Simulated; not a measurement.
# Ge4Pd4, PBE with spin-orbit coupling: a self-consistent calculation at fixed positions

Program: an electronic-structure code (development build), plane waves with its own PAW datasets. The cell is strained, with displaced atoms. It was generated, and needn't be a real material.

## Input

Lengths are in Å, energies in eV and positions fractional. Keys for the starting density, mixing and convergence are left out.

```yaml
crystal:
  lattice:
    - [5.840086, 0.02655, -0.129847]
    - [0.015984, 3.398785, 0.067876]
    - [-0.140559, 0.122044, 6.409529]
  atoms:
    - { symbol: Ge, position: [0.184249, 0.270231, 0.574859] }
    - { symbol: Ge, position: [0.349254, 0.705088, 0.105325] }
    - { symbol: Ge, position: [0.684178, 0.293429, 0.952892] }
    - { symbol: Ge, position: [0.785966, 0.765748, 0.422781] }
    - { symbol: Pd, position: [0.014563, 0.200003, 0.118312], spin: 1, spin_axis: [-0.02192, 0.01903, 0.99958] }
    - { symbol: Pd, position: [0.508558, 0.759837, 0.680132], spin: 1, spin_axis: [-0.02192, 0.01903, 0.99958] }
    - { symbol: Pd, position: [0.528429, 0.219983, 0.282865], spin: 1, spin_axis: [-0.02192, 0.01903, 0.99958] }
    - { symbol: Pd, position: [0.976508, 0.835238, 0.832543], spin: 1, spin_axis: [-0.02192, 0.01903, 0.99958] }
kpoints:
  mp_grid: { grid: [3, 5, 3], shift: [0.5, 0.0, 0.0] }
magnetization:
  noncollinear: true
  spin_orbit: true
scf:
  occupations: { method: fermi_dirac }
hamiltonian:
  pseudopotentials: { kind: paw_fr }
  xc: pbe
basis:
  ecutwfc: 420
```

## Result

- Free energy: -45079.2929 eV per cell, -5634.9116 eV per atom (its zero depends on the PAW datasets)
- Energy extrapolated to zero smearing: -45079.2440 eV per cell
- Valence electrons: 128
- k-points at the start of the run: 45
- Spin: spinor wavefunctions, with every site's spin moment under 0.01 μB

Electrons near each atom are the smooth valence density's integral over a sphere (radii in Å: Ge 1.40, Pd 1.40). The spheres may overlap, only waves up to 11 Å⁻¹ are summed, and the values aren't ionic charges.

| Atom | Electrons |
|---|---|
| Ge 1 | 12.82 |
| Ge 2 | 13.41 |
| Ge 3 | 13.60 |
| Ge 4 | 13.17 |
| Pd 5 | 17.83 |
| Pd 6 | 17.48 |
| Pd 7 | 17.93 |
| Pd 8 | 17.64 |

Long-wave Fourier components of the smooth valence density, as its integral over the cell times exp(-iG·r), in electrons:

| h k l | d, Å | Re | Im |
|---|---|---|---|
| 0 0 1 | 6.401 | 9.40 | -2.29 |
| 1 0 0 | 5.836 | -4.37 | 6.59 |
| 1 0 -1 | 4.411 | 10.6 | -5.80 |
| 1 0 1 | 4.220 | 10.8 | 8.45 |
| 0 1 0 | 3.397 | 7.67 | -0.97 |
| 0 0 2 | 3.200 | -1.93 | -10.1 |
| 0 1 1 | 3.050 | -20.5 | -6.32 |
| 0 1 -1 | 2.953 | 20.8 | -8.42 |
| 1 1 0 | 2.949 | 5.77 | -2.00 |
| 1 -1 0 | 2.922 | 11.8 | 7.55 |
| 2 0 0 | 2.918 | 19.7 | -4.74 |
| 1 0 -2 | 2.860 | 40.9 | -2.33 |
| 1 0 2 | 2.755 | -17.5 | 6.62 |
| 1 -1 -1 | 2.716 | -16.6 | -9.85 |

This state isn't known to be the ground state.
